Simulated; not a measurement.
# Lu4In3Rh4, PBE: a self-consistent calculation at fixed positions

Program: an electronic-structure code (development build), plane waves with its own PAW datasets. The cell is a crystal's, with a point defect. It was generated, and needn't be a real material.

## Input

Lengths are in Å, energies in eV and positions fractional. Keys for the starting density, mixing and convergence are left out.

```yaml
crystal:
  lattice:
    - [6.752701, 0.032662, -0.014347]
    - [0.019547, 4.135359, -0.020028]
    - [-0.017629, -0.041121, 8.453739]
  atoms:
    - { symbol: Lu, position: [0.048811, 0.266351, 0.82238] }
    - { symbol: Lu, position: [0.483223, 0.75082, 0.345974] }
    - { symbol: Lu, position: [0.566328, 0.267646, 0.680962] }
    - { symbol: Lu, position: [0.966895, 0.739932, 0.15507] }
    - { symbol: In, position: [0.131017, 0.259342, 0.437483] }
    - { symbol: In, position: [0.661587, 0.2592, 0.086454] }
    - { symbol: In, position: [0.849268, 0.742115, 0.557246] }
    - { symbol: Rh, position: [0.755783, 0.258925, 0.350984] }
    - { symbol: Rh, position: [0.761336, 0.736827, 0.860619] }
    - { symbol: Rh, position: [0.239494, 0.257372, 0.125122] }
    - { symbol: Rh, position: [0.244238, 0.742026, 0.661418] }
kpoints:
  mp_grid: { grid: [3, 4, 2], shift: [0.5, 0.0, 0.5] }
magnetization:
  spin_polarized: false
scf:
  occupations: { method: fermi_dirac }
  lower_state_search: "off"
hamiltonian:
  pseudopotentials: { kind: paw }
  xc: pbe
basis:
  ecutwfc: 420
```

## Result

- Free energy: -101339.8544 eV per cell, -9212.7140 eV per atom (its zero depends on the PAW datasets)
- Energy extrapolated to zero smearing: -101339.7670 eV per cell
- Valence electrons: 207
- k-points at the start of the run: 12
- Spin: not polarised

Electrons near each atom are the smooth valence density's integral over a sphere (radii in Å: Lu 1.40, In 1.40, Rh 1.40). The spheres may overlap, only waves up to 11 Å⁻¹ are summed, and the values aren't ionic charges.

| Atom | Electrons |
|---|---|
| Lu 1 | 22.96 |
| Lu 2 | 22.89 |
| Lu 3 | 22.89 |
| Lu 4 | 23.00 |
| In 5 | 11.64 |
| In 6 | 11.80 |
| In 7 | 11.76 |
| Rh 8 | 16.64 |
| Rh 9 | 16.34 |
| Rh 10 | 16.22 |
| Rh 11 | 16.24 |

Long-wave Fourier components of the smooth valence density, as its integral over the cell times exp(-iG·r), in electrons:

| h k l | d, Å | Re | Im |
|---|---|---|---|
| 0 0 1 | 8.453 | -8.03 | -1.24 |
| 1 0 0 | 6.752 | 12.2 | 15.3 |
| 1 0 -1 | 5.287 | 23.9 | -1.04 |
| 1 0 1 | 5.265 | 25.9 | 5.42 |
| 0 0 2 | 4.227 | -33.9 | -6.86 |
| 0 1 0 | 4.135 | -10.2 | -9.24 |
| 0 1 -1 | 3.729 | -16.2 | -5.38 |
| 0 1 1 | 3.700 | 15.0 | -11.0 |
| 1 0 -2 | 3.589 | 20.8 | 4.02 |
| 1 0 2 | 3.576 | -10.2 | -0.86 |
| 1 1 0 | 3.542 | -7.56 | 1.21 |
| 1 -1 0 | 3.511 | 4.16 | -4.06 |
| 2 0 0 | 3.376 | 7.96 | -20.6 |
| 1 1 -1 | 3.279 | -17.8 | 9.41 |

This state isn't known to be the ground state.
